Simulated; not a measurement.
# CaLi8F6, a composed functional: a self-consistent calculation at fixed positions

Program: an electronic-structure code (development build), plane waves with its own PAW datasets. The cell is a known structure type with other elements put in, then strained and with its atoms displaced. It was generated, and needn't be a real material.

## Input

Lengths are in Å, energies in eV and positions fractional. Keys for the starting density, mixing and convergence are left out.

```yaml
crystal:
  lattice:
    - [2.869418, 4.909899, -0.055413]
    - [-2.795728, 4.867354, -0.009434]
    - [-0.067387, -3.293955, 5.174602]
  atoms:
    - { symbol: Ca, position: [0.999306, 0.99883, 0.000464] }
    - { symbol: Li, position: [0.44279, 0.110764, 0.329967] }
    - { symbol: Li, position: [0.775008, 0.436785, 0.328063] }
    - { symbol: Li, position: [0.10502, 0.784108, 0.32719] }
    - { symbol: Li, position: [0.560723, 0.901177, 0.675134] }
    - { symbol: Li, position: [0.218325, 0.572705, 0.673996] }
    - { symbol: Li, position: [0.882403, 0.226045, 0.672151] }
    - { symbol: Li, position: [0.331977, 0.33192, 0.992039] }
    - { symbol: Li, position: [0.662444, 0.667729, 0.001704] }
    - { symbol: F, position: [0.390531, 0.781313, 0.252472] }
    - { symbol: F, position: [0.076125, 0.398479, 0.254663] }
    - { symbol: F, position: [0.78456, 0.074514, 0.250695] }
    - { symbol: F, position: [0.614257, 0.229763, 0.761691] }
    - { symbol: F, position: [0.914908, 0.603145, 0.753355] }
    - { symbol: F, position: [0.230595, 0.916564, 0.758966] }
kpoints:
  mp_grid: { grid: [4, 4, 4], shift: [0.0, 0.5, 0.0] }
magnetization:
  spin_polarized: false
scf:
  occupations: { method: fermi_dirac }
  lower_state_search: "off"
hamiltonian:
  pseudopotentials: { kind: paw }
  xc: { exchange: r2scan, correlation: pbesol }
basis:
  ecutwfc: 500
```

## Result

- Free energy: -8344.6142 eV per cell, -556.3076 eV per atom (its zero depends on the PAW datasets)
- Energy extrapolated to zero smearing: -8344.5259 eV per cell
- Valence electrons: 76
- k-points at the start of the run: 32
- Spin: not polarised

Electrons near each atom are the smooth valence density's integral over a sphere (radii in Å: Ca 1.40, Li 1.40, F 0.96). The spheres may overlap, only waves up to 11 Å⁻¹ are summed, and the values aren't ionic charges.

| Atom | Electrons |
|---|---|
| Ca 1 | 9.13 |
| Li 2 | 3.68 |
| Li 3 | 3.72 |
| Li 4 | 3.89 |
| Li 5 | 3.76 |
| Li 6 | 3.78 |
| Li 7 | 3.70 |
| Li 8 | 2.81 |
| Li 9 | 2.80 |
| F 10 | 6.80 |
| F 11 | 6.79 |
| F 12 | 6.81 |
| F 13 | 6.81 |
| F 14 | 6.79 |
| F 15 | 6.80 |

Long-wave Fourier components of the smooth valence density, as its integral over the cell times exp(-iG·r), in electrons:

| h k l | d, Å | Re | Im |
|---|---|---|---|
| 0 0 1 | 5.152 | 6.23 | 0.07 |
| 1 1 -1 | 4.678 | 8.41 | -0.03 |
| 1 0 0 | 4.671 | 8.67 | 0.53 |
| 0 1 0 | 4.654 | 8.48 | 0.31 |
| 1 0 -1 | 4.198 | 6.39 | 0.70 |
| 1 1 0 | 4.106 | 6.91 | -0.43 |
| 0 1 -1 | 4.106 | 6.32 | 0.50 |
| 1 1 -2 | 3.051 | 2.48 | 0.38 |
| 0 1 1 | 3.038 | 3.19 | -0.58 |
| 1 0 1 | 3.012 | 2.10 | -0.61 |
| 2 1 -1 | 2.843 | -11.8 | 0.21 |
| 1 -1 0 | 2.832 | -12.3 | -0.26 |
| 1 2 -1 | 2.807 | -10.8 | 0.01 |
| 1 0 -2 | 2.644 | 0.00 | -0.02 |

This state isn't known to be the ground state.
